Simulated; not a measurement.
# F28I4Cl, a composed functional: a self-consistent calculation at fixed positions

Program: an electronic-structure code (development build), plane waves with its own PAW datasets. The cell is a crystal's, with a point defect. It was generated, and needn't be a real material.

## Input

Lengths are in Å, energies in eV and positions fractional. Keys for the starting density, mixing and convergence are left out.

```yaml
crystal:
  lattice:
    - [-8.806042, 0.097008, 0.185696]
    - [-0.146456, -4.58961, 9.261104]
    - [-0.114453, 4.513427, 3.05035]
  atoms:
    - { symbol: F, position: [0.940035, 0.083587, 0.257899] }
    - { symbol: F, position: [0.931273, 0.584877, 0.744483] }
    - { symbol: F, position: [0.074321, 0.173488, 0.98484] }
    - { symbol: F, position: [0.065027, 0.662671, 0.510228] }
    - { symbol: F, position: [0.56882, 0.331573, 0.485429] }
    - { symbol: F, position: [0.571036, 0.826612, 0.005802] }
    - { symbol: F, position: [0.422217, 0.418777, 0.245326] }
    - { symbol: F, position: [0.438613, 0.916995, 0.745662] }
    - { symbol: I, position: [0.000367, 0.996579, 0.998045] }
    - { symbol: I, position: [0.006399, 0.502061, 0.507226] }
    - { symbol: I, position: [0.498033, 0.243803, 0.258242] }
    - { symbol: I, position: [0.501728, 0.749743, 0.744425] }
    - { symbol: F, position: [0.161153, 0.459303, 0.700523] }
    - { symbol: F, position: [0.162186, 0.950286, 0.210674] }
    - { symbol: F, position: [0.82886, 0.083968, 0.8215] }
    - { symbol: F, position: [0.834923, 0.577207, 0.340212] }
    - { symbol: F, position: [0.334121, 0.207055, 0.443372] }
    - { symbol: F, position: [0.345306, 0.714165, 0.960141] }
    - { symbol: F, position: [0.668962, 0.330501, 0.080249] }
    - { symbol: F, position: [0.674908, 0.833553, 0.587798] }
    - { symbol: F, position: [0.995941, 0.14442, 0.146142] }
    - { symbol: F, position: [0.997745, 0.643216, 0.64127] }
    - { symbol: F, position: [0.506784, 0.396097, 0.390833] }
    - { symbol: F, position: [0.491454, 0.904357, 0.901077] }
    - { symbol: F, position: [0.886395, 0.471475, 0.785545] }
    - { symbol: F, position: [0.882484, 0.968952, 0.278089] }
    - { symbol: F, position: [0.120337, 0.132283, 0.803153] }
    - { symbol: F, position: [0.112925, 0.627011, 0.304521] }
    - { symbol: F, position: [0.613278, 0.216048, 0.550037] }
    - { symbol: F, position: [0.615436, 0.717244, 0.053173] }
    - { symbol: F, position: [0.378938, 0.386047, 0.049079] }
    - { symbol: F, position: [0.380068, 0.880242, 0.566841] }
    - { symbol: Cl, position: [0.095709, 0.856293, 0.575135] }
kpoints:
  mp_grid: { grid: [2, 2, 4], shift: [0.5, 0.5, 0.0] }
magnetization:
  spin_polarized: false
scf:
  occupations: { method: cold, width: 0.0219 }
  lower_state_search: "off"
hamiltonian:
  pseudopotentials: { kind: paw }
  xc: { exchange: { rpw86: 0.83, pbe: 0.17 }, correlation: pbesol }
basis:
  ecutwfc: 420
```

## Result

- Free energy: -53880.4722 eV per cell, -1632.7416 eV per atom (its zero depends on the PAW datasets)
- Energy extrapolated to zero smearing: -53880.4720 eV per cell
- Valence electrons: 271
- k-points at the start of the run: 8
- Spin: not polarised

Electrons near each atom are the smooth valence density's integral over a sphere (radii in Å: F 0.96, I 1.40, Cl 1.28). The spheres may overlap, only waves up to 11 Å⁻¹ are summed, and the values aren't ionic charges.

| Atom | Electrons |
|---|---|
| F 1 | 9.58 |
| F 2 | 9.77 |
| F 3 | 8.82 |
| F 4 | 10.01 |
| F 5 | 9.66 |
| F 6 | 8.61 |
| F 7 | 8.63 |
| F 8 | 9.60 |
| I 9 | 17.00 |
| I 10 | 18.55 |
| I 11 | 17.34 |
| I 12 | 17.19 |
| F 13 | 6.86 |
| F 14 | 6.79 |
| F 15 | 6.72 |
| F 16 | 6.78 |
| F 17 | 6.87 |
| F 18 | 6.83 |
| F 19 | 6.75 |
| F 20 | 6.77 |
| F 21 | 10.29 |
| F 22 | 11.51 |
| F 23 | 10.17 |
| F 24 | 9.72 |
| F 25 | 7.52 |
| F 26 | 7.35 |
| F 27 | 7.52 |
| F 28 | 7.39 |
| F 29 | 7.37 |
| F 30 | 7.49 |
| F 31 | 7.29 |
| F 32 | 7.47 |
| Cl 33 | 6.37 |

Long-wave Fourier components of the smooth valence density, as its integral over the cell times exp(-iG·r), in electrons:

| h k l | d, Å | Re | Im |
|---|---|---|---|
| 0 1 0 | 10.241 | 4.29 | 5.79 |
| 1 0 0 | 8.799 | 5.96 | -4.09 |
| 1 1 0 | 6.750 | 3.61 | 2.83 |
| 1 -1 0 | 6.600 | -0.65 | -5.97 |
| 0 0 1 | 5.396 | -6.99 | 3.23 |
| 0 2 0 | 5.120 | -0.49 | 4.57 |
| 0 1 1 | 5.059 | -4.40 | -1.99 |
| 1 0 1 | 4.681 | -4.17 | 6.04 |
| 0 1 -1 | 4.531 | 76.0 | -4.75 |
| 1 0 -1 | 4.523 | -5.58 | -1.60 |
| 1 1 1 | 4.479 | 73.2 | -76.2 |
| 1 2 0 | 4.470 | 81.0 | -69.3 |
| 2 0 0 | 4.399 | 88.2 | -5.36 |
| 1 -2 0 | 4.382 | 72.6 | 68.8 |

This state isn't known to be the ground state.
